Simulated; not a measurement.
# F6IrRb2, PBE +U: a self-consistent calculation at fixed positions

Program: an electronic-structure code (development build), plane waves with its own PAW datasets. The cell is a known structure type with other elements put in, at an estimated volume. It was generated, and needn't be a real material.

## Input

Lengths are in Å, energies in eV and positions fractional. Keys for the starting density, mixing and convergence are left out.

```yaml
crystal:
  lattice:
    - [0.0, 4.31217191, 4.31217191]
    - [4.31217191, 0.0, 4.31217191]
    - [4.31217191, 4.31217191, 0.0]
  symmetry: { detect: false, time_reversal: true }
  atoms:
    - { symbol: F, position: [0.798, 0.202, 0.202] }
    - { symbol: F, position: [0.202, 0.798, 0.202] }
    - { symbol: F, position: [0.202, 0.798, 0.798] }
    - { symbol: F, position: [0.798, 0.202, 0.798] }
    - { symbol: F, position: [0.202, 0.202, 0.798] }
    - { symbol: F, position: [0.798, 0.798, 0.202] }
    - { symbol: Ir, position: [0.0, 0.0, 0.0], spin: 1.0 }
    - { symbol: Rb, position: [0.25, 0.25, 0.25] }
    - { symbol: Rb, position: [0.75, 0.75, 0.75] }
kpoints:
  mp_grid: { grid: [4, 4, 4], shift: [0.0, 0.0, 0.0] }
magnetization:
  spin_polarized: true
scf:
  occupations: { method: methfessel_paxton, width: 0.0206 }
  lower_state_search: standard
hamiltonian:
  pseudopotentials: { kind: paw }
  xc: pbe
  hubbard:
    projectors: all-electron-ortho-atomic
    sites:
      - { species: Ir, l: d, u_eff: 0.86 }
      - { species: F, l: p, u_eff: 0.0 }
    v: [{ species: [Ir, F], l: [d, p], v: 1.4, r_cut: 2.091 }]
basis:
  ecutwfc: 420
```

## Result

- Free energy: -23319.0189 eV per cell, -2591.0021 eV per atom (its zero depends on the PAW datasets)
- Energy extrapolated to zero smearing: -23319.0189 eV per cell
- Valence electrons: 77
- k-points at the start of the run: 36
- Spin: collinear
- Total spin moment of the cell: about 1.0 μB

Electrons near each atom are the smooth valence density's integral over a sphere (radii in Å: F 0.96, Ir 1.40, Rb 1.40). The spheres may overlap, only waves up to 11 Å⁻¹ are summed, and the values aren't ionic charges. The spin moments are the program's own, from other spheres that don't overlap.

| Atom | Electrons | Spin moment, μB |
|---|---|---|
| F 1 | 6.90 | 0.04 |
| F 2 | 6.90 | 0.04 |
| F 3 | 6.90 | 0.04 |
| F 4 | 6.90 | 0.04 |
| F 5 | 6.90 | 0.04 |
| F 6 | 6.90 | 0.04 |
| Ir 7 | 19.46 | 0.40 |
| Rb 8 | 7.45 | 0.00 |
| Rb 9 | 7.45 | 0.00 |

Long-wave Fourier components of the smooth valence density, as the integral over the cell of the density times exp(-iG·r), in electrons:

| h k l | d, Å | Re | Im |
|---|---|---|---|
| 0 0 1 | 4.979 | 25.0 | 0.00 |
| 0 1 0 | 4.979 | 25.0 | 0.00 |
| 1 0 0 | 4.979 | 25.0 | 0.00 |
| 1 1 1 | 4.979 | 25.0 | 0.00 |
| 0 1 1 | 4.312 | 15.6 | 0.00 |
| 1 0 1 | 4.312 | 15.6 | 0.00 |
| 1 1 0 | 4.312 | 15.6 | 0.00 |
| 1 2 1 | 3.049 | 11.3 | 0.00 |
| 2 1 1 | 3.049 | 11.3 | 0.00 |
| 0 1 -1 | 3.049 | 11.2 | 0.00 |
| 1 0 -1 | 3.049 | 11.2 | 0.00 |
| 1 1 2 | 3.049 | 11.3 | 0.00 |
| 1 -1 0 | 3.049 | 11.2 | 0.00 |
| 0 1 2 | 2.600 | 6.52 | 0.00 |

This state isn't known to be the ground state.
